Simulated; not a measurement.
# KCd4C3, r2SCAN: a self-consistent calculation at fixed positions

Program: an electronic-structure code (development build), plane waves with its own PAW datasets. The cell is disordered. It was generated, and needn't be a real material.

## Input

Lengths are in Å, energies in eV and positions fractional. Keys for the starting density, mixing and convergence are left out.

```yaml
crystal:
  lattice:
    - [6.247179, 0.295724, 0.269317]
    - [0.81024, 4.537065, 0.864277]
    - [-0.173013, -1.473058, 5.5628]
  atoms:
    - { symbol: K, position: [0.645217, 0.668068, 0.126901] }
    - { symbol: Cd, position: [0.521719, 0.98413, 0.642355] }
    - { symbol: Cd, position: [0.091079, 0.838235, 0.655074] }
    - { symbol: Cd, position: [0.797966, 0.393992, 0.611988] }
    - { symbol: Cd, position: [0.177071, 0.352765, 0.320295] }
    - { symbol: C, position: [0.269372, 0.051151, 0.969761] }
    - { symbol: C, position: [0.067322, 0.453134, 0.915136] }
    - { symbol: C, position: [0.043386, 0.866095, 0.199524] }
kpoints:
  mp_grid: { grid: [3, 4, 3], shift: [0.0, 0.0, 0.5] }
magnetization:
  spin_polarized: false
scf:
  occupations: { method: fermi_dirac, width: 0.0188 }
  lower_state_search: "off"
hamiltonian:
  pseudopotentials: { kind: paw }
  xc: r2scan
basis:
  ecutwfc: 500
```

## Result

- Free energy: -35357.6795 eV per cell, -4419.7099 eV per atom (its zero depends on the PAW datasets)
- Energy extrapolated to zero smearing: -35357.6745 eV per cell
- Valence electrons: 101
- k-points at the start of the run: 19
- Spin: not polarised

Electrons near each atom are the smooth valence density's integral over a sphere (radii in Å: K 1.40, Cd 1.40, C 1.06). The spheres may overlap, only waves up to 11 Å⁻¹ are summed, and the values aren't ionic charges.

| Atom | Electrons |
|---|---|
| K 1 | 7.90 |
| Cd 2 | 18.74 |
| Cd 3 | 18.73 |
| Cd 4 | 18.79 |
| Cd 5 | 18.76 |
| C 6 | 3.31 |
| C 7 | 3.25 |
| C 8 | 3.14 |

Long-wave Fourier components of the smooth valence density, as its integral over the cell times exp(-iG·r), in electrons:

| h k l | d, Å | Re | Im |
|---|---|---|---|
| 1 0 0 | 6.097 | 12.1 | -6.16 |
| 0 0 1 | 5.740 | -29.4 | 17.7 |
| 0 1 0 | 4.554 | 1.05 | -1.39 |
| 1 0 1 | 4.215 | -17.5 | -6.04 |
| 1 0 -1 | 4.145 | 9.19 | 0.47 |
| 1 1 0 | 4.124 | -15.7 | -11.0 |
| 0 1 -1 | 3.709 | 8.40 | -11.4 |
| 1 1 -1 | 3.445 | -3.92 | -13.7 |
| 0 1 1 | 3.442 | -12.2 | 24.2 |
| 1 -1 0 | 3.307 | -14.4 | -8.52 |
| 1 1 1 | 3.261 | 3.27 | 13.6 |
| 2 0 0 | 3.049 | -0.82 | -26.2 |
| 1 -1 1 | 2.949 | 39.1 | -22.8 |
| 0 0 2 | 2.870 | -12.4 | -31.1 |

This state isn't known to be the ground state.
